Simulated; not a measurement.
# NaBeH3, a composed functional: a self-consistent calculation at fixed positions

Program: an electronic-structure code (development build), plane waves with its own PAW datasets. The cell is strained, with displaced atoms. It was generated, and needn't be a real material.

## Input

Lengths are in Å, energies in eV and positions fractional. Keys for the starting density, mixing and convergence are left out.

```yaml
crystal:
  lattice:
    - [3.171138, 0.054086, 0.073206]
    - [0.054086, 3.254887, -0.040812]
    - [0.073206, -0.040812, 3.254873]
  atoms:
    - { symbol: Na, position: [0.454903, 0.516359, 0.466228] }
    - { symbol: Be, position: [0.916341, 0.988365, 0.002005] }
    - { symbol: H, position: [0.967356, 0.01939, 0.510646] }
    - { symbol: H, position: [0.537702, 0.015444, 0.037348] }
    - { symbol: H, position: [0.977416, 0.481086, 0.061879] }
kpoints:
  mp_grid: { grid: [4, 4, 4], shift: [0, 0, 0] }
magnetization:
  spin_polarized: false
scf:
  occupations: { method: gaussian, width: 0.0651 }
hamiltonian:
  pseudopotentials: { kind: paw }
  xc:
    exchange: pbe
    correlation: pbe
    exx: { coeff: 0.189, omega: 0.185 }
basis:
  ecutwfc: 420
```

## Result

The hybrid ran on the mesh above. Its free energy and density were then corrected to a 6×6×6 mesh, by adding the change that a PBE run showed between the two meshes.

- Free energy: -1626.6476 eV per cell, -325.3295 eV per atom (its zero depends on the PAW datasets)
- Valence electrons: 14
- k-points at the start of the run: 36
- Spin: not polarised

Electrons near each atom are the smooth valence density's integral over a sphere (radii in Å: Na 1.40, Be 1.31, H 0.66). The spheres may overlap, only waves up to 11 Å⁻¹ are summed, and the values aren't ionic charges.

| Atom | Electrons |
|---|---|
| Na 1 | 8.57 |
| Be 2 | 2.53 |
| H 3 | 0.72 |
| H 4 | 0.83 |
| H 5 | 0.72 |

Long-wave Fourier components of the smooth valence density, as its integral over the cell times exp(-iG·r), in electrons:

| h k l | d, Å | Re | Im |
|---|---|---|---|
| 0 1 0 | 3.253 | -5.36 | 0.49 |
| 0 0 1 | 3.252 | -5.32 | -1.91 |
| 1 0 0 | 3.167 | -5.27 | -1.06 |
| 0 1 -1 | 2.330 | 5.28 | -2.00 |
| 1 0 1 | 2.323 | 4.74 | 3.07 |
| 1 1 0 | 2.309 | 5.29 | 1.35 |
| 0 1 1 | 2.270 | 5.38 | 0.72 |
| 1 -1 0 | 2.231 | 4.77 | 2.57 |
| 1 0 -1 | 2.218 | 5.12 | 0.69 |
| 1 1 1 | 1.896 | -6.06 | -1.57 |
| 1 -1 1 | 1.885 | -5.54 | -2.55 |
| 1 1 -1 | 1.870 | -6.37 | -0.07 |
| 1 -1 -1 | 1.798 | -6.06 | -1.14 |
| 0 2 0 | 1.626 | 5.34 | -0.97 |

This state isn't known to be the ground state.
